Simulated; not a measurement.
# Mn2Ba2Tl2, r2SCAN: a self-consistent calculation at fixed positions

Program: an electronic-structure code (development build), plane waves with its own PAW datasets. The cell is a known structure type with other elements put in, at an estimated volume. It was generated, and needn't be a real material.

## Input

Lengths are in Å, energies in eV and positions fractional. Keys for the starting density, mixing and convergence are left out.

```yaml
crystal:
  lattice:
    - [4.831589, 0.0, 0.0]
    - [0.0, 4.831589, 0.0]
    - [0.0, 0.0, 8.448762]
  atoms:
    - { symbol: Mn, position: [0.0, 0.0, 0.0] }
    - { symbol: Mn, position: [0.5, 0.5, 0.0] }
    - { symbol: Ba, position: [0.0, 0.5, 0.168] }
    - { symbol: Ba, position: [0.5, 0.0, 0.832] }
    - { symbol: Tl, position: [0.0, 0.5, 0.688] }
    - { symbol: Tl, position: [0.5, 0.0, 0.312] }
kpoints:
  mp_grid: { grid: [4, 4, 2], shift: [0.0, 0.0, 0.0] }
magnetization:
  spin_polarized: false
scf:
  occupations: { method: fermi_dirac }
  lower_state_search: "off"
hamiltonian:
  pseudopotentials: { kind: paw }
  xc: r2scan
basis:
  ecutwfc: 500
```

## Result

- Free energy: -42645.8616 eV per cell, -7107.6436 eV per atom (its zero depends on the PAW datasets)
- Energy extrapolated to zero smearing: -42645.6602 eV per cell
- Valence electrons: 76
- k-points at the start of the run: 12
- Spin: not polarised

Electrons near each atom are the smooth valence density's integral over a sphere (radii in Å: Mn 1.40, Ba 1.40, Tl 1.40). The spheres may overlap, only waves up to 11 Å⁻¹ are summed, and the values aren't ionic charges.

| Atom | Electrons |
|---|---|
| Mn 1 | 14.29 |
| Mn 2 | 14.29 |
| Ba 3 | 7.57 |
| Ba 4 | 7.57 |
| Tl 5 | 11.21 |
| Tl 6 | 11.21 |

Long-wave Fourier components of the smooth valence density, as its integral over the cell times exp(-iG·r), in electrons:

| h k l | d, Å | Re | Im |
|---|---|---|---|
| 0 0 1 | 8.449 | 28.0 | 0.00 |
| 0 0 2 | 4.224 | 5.97 | 0.00 |
| 0 1 1 | 4.194 | 0.00 | -7.48 |
| 0 1 -1 | 4.194 | 0.00 | 7.48 |
| 1 0 1 | 4.194 | 0.00 | 7.48 |
| 1 0 -1 | 4.194 | 0.00 | -7.48 |
| 1 1 0 | 3.416 | -1.64 | 0.00 |
| 1 -1 0 | 3.416 | -1.64 | 0.00 |
| 0 1 2 | 3.180 | 0.00 | 16.8 |
| 0 1 -2 | 3.180 | 0.00 | -16.8 |
| 1 0 2 | 3.180 | 0.00 | -16.8 |
| 1 0 -2 | 3.180 | 0.00 | 16.8 |
| 1 1 1 | 3.167 | 23.4 | 0.00 |
| 1 1 -1 | 3.167 | 23.4 | 0.00 |

This state isn't known to be the ground state.
